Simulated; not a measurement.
# Mn2O4, PBE +U: a self-consistent calculation at fixed positions

Program: an electronic-structure code (development build), plane waves with its own PAW datasets. The cell is a known structure type with other elements put in, at an estimated volume. It was generated, and needn't be a real material.

## Input

Lengths are in Å, energies in eV and positions fractional. Keys for the starting density, mixing and convergence are left out.

```yaml
crystal:
  lattice:
    - [4.3631375, 0.0, 0.0]
    - [0.0, 4.3631375, 0.0]
    - [0.0, 0.0, 2.86811575]
  atoms:
    - { symbol: Mn, position: [0.0, 0.0, 0.0], spin: 3.0 }
    - { symbol: Mn, position: [0.5, 0.5, 0.5], spin: -3.0 }
    - { symbol: O, position: [0.304, 0.304, 0.0] }
    - { symbol: O, position: [0.696, 0.696, 0.0] }
    - { symbol: O, position: [0.804, 0.196, 0.5] }
    - { symbol: O, position: [0.196, 0.804, 0.5] }
kpoints:
  mp_grid: { grid: [4, 4, 6], shift: [0.0, 0.0, 0.5] }
magnetization:
  spin_polarized: true
scf:
  occupations: { method: fermi_dirac }
hamiltonian:
  pseudopotentials: { kind: paw }
  xc: pbe
  hubbard:
    projectors: all-electron-ortho-atomic
    sites: [{ species: Mn, l: d, u_eff: 3.09 }]
basis:
  ecutwfc: 420
```

## Result

- Free energy: -10063.2291 eV per cell, -1677.2048 eV per atom (its zero depends on the PAW datasets)
- Energy extrapolated to zero smearing: -10063.2268 eV per cell
- Valence electrons: 54
- k-points at the start of the run: 21
- Spin: collinear
- Total spin moment of the cell: about 0.0 μB

Electrons near each atom are the smooth valence density's integral over a sphere (radii in Å: Mn 1.40, O 0.95). The spheres may overlap, only waves up to 11 Å⁻¹ are summed, and the values aren't ionic charges. The spin moments are the program's own, from other spheres that don't overlap.

| Atom | Electrons | Spin moment, μB |
|---|---|---|
| Mn 1 | 16.01 | 2.47 |
| Mn 2 | 16.01 | -2.47 |
| O 3 | 5.77 | -0.02 |
| O 4 | 5.77 | -0.02 |
| O 5 | 5.77 | 0.02 |
| O 6 | 5.77 | 0.02 |

Long-wave Fourier components of the smooth valence density, as its integral over the cell times exp(-iG·r), in electrons:

| h k l | d, Å | Re | Im |
|---|---|---|---|
| 1 1 0 | 3.085 | 22.5 | 0.00 |
| 1 -1 0 | 3.085 | 22.5 | 0.00 |
| 0 1 1 | 2.397 | 12.5 | 0.00 |
| 0 1 -1 | 2.397 | 12.5 | 0.00 |
| 1 0 1 | 2.397 | 12.5 | 0.00 |
| 1 0 -1 | 2.397 | 12.5 | 0.00 |
| 0 2 0 | 2.182 | 5.71 | 0.00 |
| 2 0 0 | 2.182 | 5.71 | 0.00 |
| 1 1 1 | 2.101 | -11.5 | 0.00 |
| 1 1 -1 | 2.101 | -11.5 | 0.00 |
| 1 -1 1 | 2.101 | 11.5 | 0.00 |
| 1 -1 -1 | 2.101 | 11.5 | 0.00 |
| 1 2 0 | 1.951 | 6.96 | 0.00 |
| 1 -2 0 | 1.951 | -6.96 | 0.00 |

This state isn't known to be the ground state.
